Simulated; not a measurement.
# Ca2Cu4O6, PBE +U: a self-consistent calculation at fixed positions

Program: an electronic-structure code (development build), plane waves with its own PAW datasets. The cell is strained, with displaced atoms. It was generated, and needn't be a real material.

## Input

Lengths are in Å, energies in eV and positions fractional. Keys for the starting density, mixing and convergence are left out.

```yaml
crystal:
  lattice:
    - [9.887544, 0.003013, -0.066361]
    - [0.001257, 4.136548, 0.023855]
    - [-0.023378, 0.020141, 3.502964]
  atoms:
    - { symbol: Ca, position: [0.244105, 0.236525, 0.3031] }
    - { symbol: Ca, position: [0.755284, 0.767361, 0.647644] }
    - { symbol: Cu, position: [0.084295, 0.764743, 0.844028], spin: 1.0 }
    - { symbol: Cu, position: [0.423465, 0.77206, 0.839307], spin: 1.0 }
    - { symbol: Cu, position: [0.59176, 0.224486, 0.213399], spin: 1.0 }
    - { symbol: Cu, position: [0.912409, 0.252367, 0.150764], spin: 1.0 }
    - { symbol: O, position: [0.074464, 0.256137, 0.869393] }
    - { symbol: O, position: [0.42012, 0.255492, 0.88594] }
    - { symbol: O, position: [0.58314, 0.742833, 0.11437] }
    - { symbol: O, position: [0.91604, 0.768686, 0.142265] }
    - { symbol: O, position: [0.257669, 0.775408, 0.568203] }
    - { symbol: O, position: [0.738327, 0.253435, 0.430359] }
kpoints:
  mp_grid: { grid: [2, 4, 5], shift: [0.5, 0.0, 0.5] }
magnetization:
  spin_polarized: true
scf:
  occupations: { method: fermi_dirac }
hamiltonian:
  pseudopotentials: { kind: paw }
  xc: pbe
  hubbard:
    projectors: all-electron-ortho-atomic
    sites: [{ species: Cu, l: d, u_eff: 5.28 }]
basis:
  ecutwfc: 420
```

## Result

- Free energy: -33534.8719 eV per cell, -2794.5727 eV per atom (its zero depends on the PAW datasets)
- Energy extrapolated to zero smearing: -33534.8206 eV per cell
- Valence electrons: 132
- k-points at the start of the run: 20
- Spin: collinear
- Total spin moment of the cell: about -0.5 μB

Electrons near each atom are the smooth valence density's integral over a sphere (radii in Å: Ca 1.40, Cu 1.40, O 0.95). The spheres may overlap, only waves up to 11 Å⁻¹ are summed, and the values aren't ionic charges. The spin moments are the program's own, from other spheres that don't overlap.

| Atom | Electrons | Spin moment, μB |
|---|---|---|
| Ca 1 | 8.77 | 0.00 |
| Ca 2 | 8.82 | 0.00 |
| Cu 3 | 18.79 | -0.41 |
| Cu 4 | 19.15 | 0.26 |
| Cu 5 | 19.56 | -0.42 |
| Cu 6 | 18.92 | 0.34 |
| O 7 | 5.64 | -0.07 |
| O 8 | 5.60 | 0.04 |
| O 9 | 5.64 | -0.09 |
| O 10 | 5.63 | 0.04 |
| O 11 | 5.66 | -0.04 |
| O 12 | 5.85 | -0.02 |

Long-wave Fourier components of the smooth valence density, as its integral over the cell times exp(-iG·r), in electrons:

| h k l | d, Å | Re | Im |
|---|---|---|---|
| 1 0 0 | 9.887 | -0.16 | 2.23 |
| 2 0 0 | 4.943 | 17.8 | -1.32 |
| 0 1 0 | 4.136 | 8.17 | -0.10 |
| 1 1 0 | 3.817 | 16.6 | -1.61 |
| 1 -1 0 | 3.815 | -21.2 | -0.18 |
| 0 0 1 | 3.503 | 28.1 | -2.85 |
| 1 0 -1 | 3.316 | -22.1 | -4.25 |
| 3 0 0 | 3.296 | -0.17 | -0.02 |
| 1 0 1 | 3.288 | 30.7 | -1.81 |
| 2 1 0 | 3.173 | -0.19 | 1.27 |
| 2 -1 0 | 3.171 | 1.96 | -3.50 |
| 2 0 -1 | 2.876 | 35.1 | 0.79 |
| 2 0 1 | 2.840 | 30.1 | 6.69 |
| 0 1 1 | 2.688 | -46.9 | 2.75 |

A later search on this cell and these settings reached a state 1.0 meV per atom lower, so the state above isn't the ground state.
